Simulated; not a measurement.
# Tm, PBE0: a self-consistent calculation at fixed positions

Program: an electronic-structure code (development build), plane waves with its own PAW datasets. The cell is a known structure type with other elements put in, at an estimated volume. It was generated, and needn't be a real material.

## Input

Lengths are in Å, energies in eV and positions fractional. Keys for the starting density, mixing and convergence are left out.

```yaml
crystal:
  lattice:
    - [0.0, 2.734636, 2.734636]
    - [2.734636, 0.0, 2.734636]
    - [2.734636, 2.734636, 0.0]
  atoms:
    - { symbol: Tm, position: [0.0, 0.0, 0.0] }
kpoints:
  mp_grid: { grid: [3, 3, 3], shift: [0, 0, 0] }
magnetization:
  spin_polarized: false
scf:
  occupations: { method: fermi_dirac }
hamiltonian:
  pseudopotentials: { kind: paw }
  xc: pbe0
basis:
  ecutwfc: 420
```

## Result

The hybrid ran on the mesh above. Its free energy and density were then corrected to a 6×6×6 mesh, by adding the change that a PBE run showed between the two meshes.

- Free energy: -12906.4421 eV per cell, -12906.4421 eV per atom (its zero depends on the PAW datasets)
- Valence electrons: 23
- Spin: not polarised

Electrons near each atom are the smooth valence density's integral over a sphere (radii in Å: Tm 1.40). The spheres may overlap, only waves up to 11 Å⁻¹ are summed, and the values aren't ionic charges.

| Atom | Electrons |
|---|---|
| Tm 1 | 20.73 |

Long-wave Fourier components of the smooth valence density, as its integral over the cell times exp(-iG·r), in electrons:

| h k l | d, Å | Re | Im |
|---|---|---|---|
| 0 0 1 | 3.158 | 16.1 | 0.00 |
| 0 1 0 | 3.158 | 16.1 | 0.00 |
| 1 0 0 | 3.158 | 16.1 | 0.00 |
| 1 1 1 | 3.158 | 16.1 | 0.00 |
| 0 1 1 | 2.735 | 15.0 | 0.00 |
| 1 0 1 | 2.735 | 15.0 | 0.00 |
| 1 1 0 | 2.735 | 15.0 | 0.00 |
| 0 1 -1 | 1.934 | 11.3 | 0.00 |
| 1 0 -1 | 1.934 | 11.4 | 0.00 |
| 1 1 2 | 1.934 | 11.3 | 0.00 |
| 1 2 1 | 1.934 | 11.3 | 0.00 |
| 1 -1 0 | 1.934 | 11.3 | 0.00 |
| 2 1 1 | 1.934 | 11.3 | 0.00 |
| 0 1 2 | 1.649 | 9.40 | 0.00 |

A later search on this cell and these settings reached a lower state, so the state above isn't the ground state.
